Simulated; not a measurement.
# Cl6Sc2Cs2, a composed functional: a self-consistent calculation at fixed positions

Program: an electronic-structure code (development build), plane waves with its own PAW datasets. The cell matches entry 4343633 of the Crystallography Open Database, at 1.040 times its volume per atom.

## Input

Lengths are in Å, energies in eV and positions fractional. Keys for the starting density, mixing and convergence are left out.

```yaml
crystal:
  lattice:
    - [7.447574, 0.0, 0.0]
    - [-3.723787, 6.449792, 0.0]
    - [0.0, 0.0, 6.12525]
  atoms:
    - { symbol: Cl, position: [0.1611, 0.8389, 0.25] }
    - { symbol: Cl, position: [0.3222, 0.1611, 0.75] }
    - { symbol: Cl, position: [0.1611, 0.3222, 0.25] }
    - { symbol: Cl, position: [0.8389, 0.1611, 0.75] }
    - { symbol: Cl, position: [0.6778, 0.8389, 0.25] }
    - { symbol: Cl, position: [0.8389, 0.6778, 0.75] }
    - { symbol: Sc, position: [0.0, 0.0, 0.0] }
    - { symbol: Sc, position: [0.0, 0.0, 0.5] }
    - { symbol: Cs, position: [0.3333, 0.6667, 0.75] }
    - { symbol: Cs, position: [0.6666, 0.3333, 0.25] }
kpoints:
  mp_grid: { grid: [3, 3, 3], shift: [0.0, 0.0, 0.5] }
magnetization:
  spin_polarized: false
scf:
  occupations: { method: fermi_dirac }
  lower_state_search: "off"
hamiltonian:
  pseudopotentials: { kind: paw }
  xc: { exchange: { rpw86: 0.7, slater: 0.3 }, correlation: pbesol }
basis:
  ecutwfc: 420
```

## Result

- Free energy: -22050.7371 eV per cell, -2205.0737 eV per atom (its zero depends on the PAW datasets)
- Energy extrapolated to zero smearing: -22050.6482 eV per cell
- Valence electrons: 82
- k-points at the start of the run: 8
- Spin: not polarised

Electrons near each atom are the smooth valence density's integral over a sphere (radii in Å: Cl 1.28, Sc 1.40, Cs 1.40). The spheres may overlap, only waves up to 11 Å⁻¹ are summed, and the values aren't ionic charges.

| Atom | Electrons |
|---|---|
| Cl 1 | 6.23 |
| Cl 2 | 6.23 |
| Cl 3 | 6.23 |
| Cl 4 | 6.23 |
| Cl 5 | 6.23 |
| Cl 6 | 6.23 |
| Sc 7 | 9.69 |
| Sc 8 | 9.69 |
| Cs 9 | 6.65 |
| Cs 10 | 6.65 |

Long-wave Fourier components of the smooth valence density, as its integral over the cell times exp(-iG·r), in electrons:

| h k l | d, Å | Re | Im |
|---|---|---|---|
| 0 1 0 | 6.450 | 19.6 | 0.00 |
| 1 0 0 | 6.450 | 19.6 | 0.00 |
| 1 -1 0 | 6.450 | 19.6 | 0.00 |
| 0 1 1 | 4.441 | -0.74 | 0.00 |
| 0 1 -1 | 4.441 | 0.74 | 0.00 |
| 1 0 1 | 4.441 | 0.74 | 0.00 |
| 1 0 -1 | 4.441 | -0.74 | 0.00 |
| 1 -1 1 | 4.441 | -0.74 | 0.00 |
| 1 -1 -1 | 4.441 | 0.74 | 0.00 |
| 1 1 0 | 3.724 | 14.4 | 0.00 |
| 1 -2 0 | 3.724 | 14.4 | 0.00 |
| 2 -1 0 | 3.724 | 14.4 | 0.01 |
| 0 2 0 | 3.225 | -1.39 | 0.00 |
| 2 0 0 | 3.225 | -1.39 | 0.00 |

This state isn't known to be the ground state.
